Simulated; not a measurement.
# Mo5CdNaSe8, PBEsol: a self-consistent calculation at fixed positions

Program: an electronic-structure code (development build), plane waves with its own PAW datasets. The cell is a crystal's, with a point defect. It was generated, and needn't be a real material.

## Input

Lengths are in Å, energies in eV and positions fractional. Keys for the starting density, mixing and convergence are left out.

```yaml
crystal:
  lattice:
    - [4.905331, 2.850938, 3.98544]
    - [-4.830384, 2.738949, 3.972829]
    - [-0.059512, -5.626015, 4.004697]
  atoms:
    - { symbol: Mo, position: [0.448057, 0.560429, 0.244305] }
    - { symbol: Mo, position: [0.217881, 0.448366, 0.569978] }
    - { symbol: Mo, position: [0.550191, 0.236065, 0.397985] }
    - { symbol: Cd, position: [0.617032, 0.454776, 0.790148] }
    - { symbol: Mo, position: [0.730573, 0.581981, 0.462021] }
    - { symbol: Mo, position: [0.42984, 0.763623, 0.588174] }
    - { symbol: Na, position: [0.996042, 0.973799, 0.010953] }
    - { symbol: Se, position: [0.767133, 0.38728, 0.1009] }
    - { symbol: Se, position: [0.129205, 0.768814, 0.333241] }
    - { symbol: Se, position: [0.355811, 0.089908, 0.779561] }
    - { symbol: Se, position: [0.26347, 0.622866, 0.894185] }
    - { symbol: Se, position: [0.903902, 0.27584, 0.617355] }
    - { symbol: Se, position: [0.654784, 0.879249, 0.258118] }
    - { symbol: Se, position: [0.241172, 0.219323, 0.300875] }
    - { symbol: Se, position: [0.812216, 0.758732, 0.750855] }
kpoints:
  mp_grid: { grid: [3, 3, 3], shift: [0.5, 0.5, 0.5] }
magnetization:
  spin_polarized: false
scf:
  occupations: { method: fermi_dirac }
  lower_state_search: "off"
hamiltonian:
  pseudopotentials: { kind: paw }
  xc: pbesol
basis:
  ecutwfc: 420
```

## Result

- Free energy: -77543.5715 eV per cell, -5169.5714 eV per atom (its zero depends on the PAW datasets)
- Energy extrapolated to zero smearing: -77543.4491 eV per cell
- Valence electrons: 227
- k-points at the start of the run: 14
- Spin: not polarised

Electrons near each atom are the smooth valence density's integral over a sphere (radii in Å: Mo 1.40, Cd 1.40, Na 1.40, Se 1.40). The spheres may overlap, only waves up to 11 Å⁻¹ are summed, and the values aren't ionic charges.

| Atom | Electrons |
|---|---|
| Mo 1 | 12.86 |
| Mo 2 | 12.70 |
| Mo 3 | 12.78 |
| Cd 4 | 19.14 |
| Mo 5 | 13.05 |
| Mo 6 | 12.70 |
| Na 7 | 8.32 |
| Se 8 | 15.07 |
| Se 9 | 14.96 |
| Se 10 | 14.87 |
| Se 11 | 15.07 |
| Se 12 | 15.11 |
| Se 13 | 15.11 |
| Se 14 | 15.32 |
| Se 15 | 15.14 |

Long-wave Fourier components of the smooth valence density, as its integral over the cell times exp(-iG·r), in electrons:

| h k l | d, Å | Re | Im |
|---|---|---|---|
| 1 0 0 | 6.933 | -27.3 | 4.41 |
| 0 0 1 | 6.905 | -27.6 | 4.36 |
| 0 1 0 | 6.827 | -36.6 | 6.25 |
| 1 0 -1 | 4.912 | 10.2 | 2.82 |
| 0 1 1 | 4.896 | 5.12 | -7.71 |
| 1 0 1 | 4.874 | 2.24 | 6.21 |
| 1 -1 0 | 4.867 | 13.5 | -12.8 |
| 1 1 0 | 4.862 | 13.4 | -12.3 |
| 0 1 -1 | 4.815 | 6.84 | 14.7 |
| 1 -1 -1 | 4.011 | -2.76 | -6.18 |
| 1 1 1 | 3.988 | 32.8 | 3.89 |
| 1 1 -1 | 3.963 | 8.15 | 3.93 |
| 1 -1 1 | 3.946 | 7.40 | -11.6 |
| 2 0 0 | 3.467 | -35.3 | -1.62 |

This state isn't known to be the ground state.
